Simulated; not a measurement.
# S6K2Ti, a composed functional: a self-consistent calculation at fixed positions

Program: an electronic-structure code (development build), plane waves with its own PAW datasets. The cell is a known structure type with other elements put in, at an estimated volume. It was generated, and needn't be a real material.

## Input

Lengths are in Å, energies in eV and positions fractional. Keys for the starting density, mixing and convergence are left out.

```yaml
crystal:
  lattice:
    - [0.0, 4.65983846, 4.65983846]
    - [4.65983846, 0.0, 4.65983846]
    - [4.65983846, 4.65983846, 0.0]
  atoms:
    - { symbol: S, position: [0.76, 0.24, 0.24] }
    - { symbol: S, position: [0.24, 0.76, 0.24] }
    - { symbol: S, position: [0.24, 0.76, 0.76] }
    - { symbol: S, position: [0.76, 0.24, 0.76] }
    - { symbol: S, position: [0.24, 0.24, 0.76] }
    - { symbol: S, position: [0.76, 0.76, 0.24] }
    - { symbol: K, position: [0.25, 0.25, 0.25] }
    - { symbol: K, position: [0.75, 0.75, 0.75] }
    - { symbol: Ti, position: [0.0, 0.0, 0.0] }
kpoints:
  mp_grid: { grid: [4, 4, 4], shift: [0.0, 0.0, 0.0] }
magnetization:
  spin_polarized: false
scf:
  occupations: { method: gaussian, width: 0.0131 }
  lower_state_search: "off"
hamiltonian:
  pseudopotentials: { kind: paw }
  xc:
    exchange: { pbe: { weight: 1.0, kappa: 0.68, mu: 0.1899 } }
    correlation: lda
basis:
  ecutwfc: 420
```

## Result

- Free energy: -11087.5145 eV per cell, -1231.9461 eV per atom (its zero depends on the PAW datasets)
- Energy extrapolated to zero smearing: -11087.5130 eV per cell
- Valence electrons: 66
- k-points at the start of the run: 8
- Spin: not polarised

Electrons near each atom are the smooth valence density's integral over a sphere (radii in Å: S 1.32, K 1.40, Ti 1.40). The spheres may overlap, only waves up to 11 Å⁻¹ are summed, and the values aren't ionic charges.

| Atom | Electrons |
|---|---|
| S 1 | 5.19 |
| S 2 | 5.19 |
| S 3 | 5.19 |
| S 4 | 5.19 |
| S 5 | 5.19 |
| S 6 | 5.19 |
| K 7 | 7.86 |
| K 8 | 7.86 |
| Ti 9 | 11.95 |

Long-wave Fourier components of the smooth valence density, as its integral over the cell times exp(-iG·r), in electrons:

| h k l | d, Å | Re | Im |
|---|---|---|---|
| 0 0 1 | 5.381 | 11.7 | 0.00 |
| 0 1 0 | 5.381 | 11.7 | 0.00 |
| 1 0 0 | 5.381 | 11.7 | 0.00 |
| 1 1 1 | 5.381 | 11.7 | 0.00 |
| 0 1 1 | 4.660 | 4.60 | 0.00 |
| 1 0 1 | 4.660 | 4.60 | 0.00 |
| 1 1 0 | 4.660 | 4.60 | 0.00 |
| 0 1 -1 | 3.295 | 12.8 | 0.00 |
| 1 0 -1 | 3.295 | 12.8 | 0.00 |
| 1 1 2 | 3.295 | 12.8 | 0.00 |
| 1 2 1 | 3.295 | 12.8 | 0.00 |
| 1 -1 0 | 3.295 | 12.8 | 0.00 |
| 2 1 1 | 3.295 | 12.8 | 0.00 |
| 0 1 2 | 2.810 | 6.62 | 0.00 |

This state isn't known to be the ground state.
